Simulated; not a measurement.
# La2GeMgO6, a composed functional: a self-consistent calculation at fixed positions

Program: an electronic-structure code (development build), plane waves with its own PAW datasets. The cell is strained, with displaced atoms. It was generated, and needn't be a real material.

## Input

Lengths are in Å, energies in eV and positions fractional. Keys for the starting density, mixing and convergence are left out.

```yaml
crystal:
  lattice:
    - [2.688493, 1.560663, 4.295638]
    - [-2.649591, 1.539906, 4.278939]
    - [0.001476, -3.114107, 4.292137]
  atoms:
    - { symbol: La, position: [0.730011, 0.755474, 0.774398] }
    - { symbol: Ge, position: [0.489386, 0.509123, 0.504905] }
    - { symbol: Mg, position: [0.004147, 0.016171, 0.003832] }
    - { symbol: O, position: [0.710853, 0.266593, 0.745353] }
    - { symbol: O, position: [0.776067, 0.711506, 0.250106] }
    - { symbol: O, position: [0.243496, 0.803653, 0.720259] }
    - { symbol: O, position: [0.208892, 0.294389, 0.734427] }
    - { symbol: O, position: [0.737881, 0.179635, 0.332446] }
    - { symbol: O, position: [0.346077, 0.715343, 0.220546] }
    - { symbol: La, position: [0.229829, 0.219988, 0.247626] }
kpoints:
  mp_grid: { grid: [4, 4, 4], shift: [0.0, 0.5, 0.0] }
magnetization:
  spin_polarized: false
scf:
  occupations: { method: fermi_dirac }
  lower_state_search: "off"
hamiltonian:
  pseudopotentials: { kind: paw }
  xc: { exchange: r2scan, correlation: pbesol }
basis:
  ecutwfc: 500
```

## Result

- Free energy: -22219.9415 eV per cell, -2221.9941 eV per atom (its zero depends on the PAW datasets)
- Energy extrapolated to zero smearing: -22219.9415 eV per cell
- Valence electrons: 82
- k-points at the start of the run: 32
- Spin: not polarised

Electrons near each atom are the smooth valence density's integral over a sphere (radii in Å: La 1.40, Ge 1.40, Mg 1.40, O 0.95). The spheres may overlap, only waves up to 11 Å⁻¹ are summed, and the values aren't ionic charges.

| Atom | Electrons |
|---|---|
| La 1 | 8.34 |
| Ge 2 | 15.69 |
| Mg 3 | 10.69 |
| O 4 | 5.92 |
| O 5 | 5.87 |
| O 6 | 5.87 |
| O 7 | 5.89 |
| O 8 | 5.89 |
| O 9 | 6.03 |
| La 10 | 8.23 |

Long-wave Fourier components of the smooth valence density, as its integral over the cell times exp(-iG·r), in electrons:

| h k l | d, Å | Re | Im |
|---|---|---|---|
| 0 0 1 | 4.388 | -5.29 | 0.80 |
| 1 0 0 | 4.378 | -5.26 | 0.03 |
| 0 1 0 | 4.337 | -1.99 | 0.11 |
| 1 1 1 | 4.289 | -6.91 | -1.30 |
| 1 1 0 | 3.772 | 16.4 | -3.58 |
| 1 0 1 | 3.763 | 17.3 | -0.04 |
| 0 1 1 | 3.760 | 17.1 | 1.08 |
| 1 0 -1 | 2.696 | 13.1 | -1.73 |
| 0 1 -1 | 2.678 | 11.7 | 2.52 |
| 1 -1 0 | 2.669 | 14.8 | 4.03 |
| 1 1 2 | 2.651 | 13.7 | 0.79 |
| 2 1 1 | 2.651 | 15.0 | 1.15 |
| 1 2 1 | 2.631 | 13.9 | -1.25 |
| 1 1 -1 | 2.294 | -3.51 | -2.84 |

This state isn't known to be the ground state.
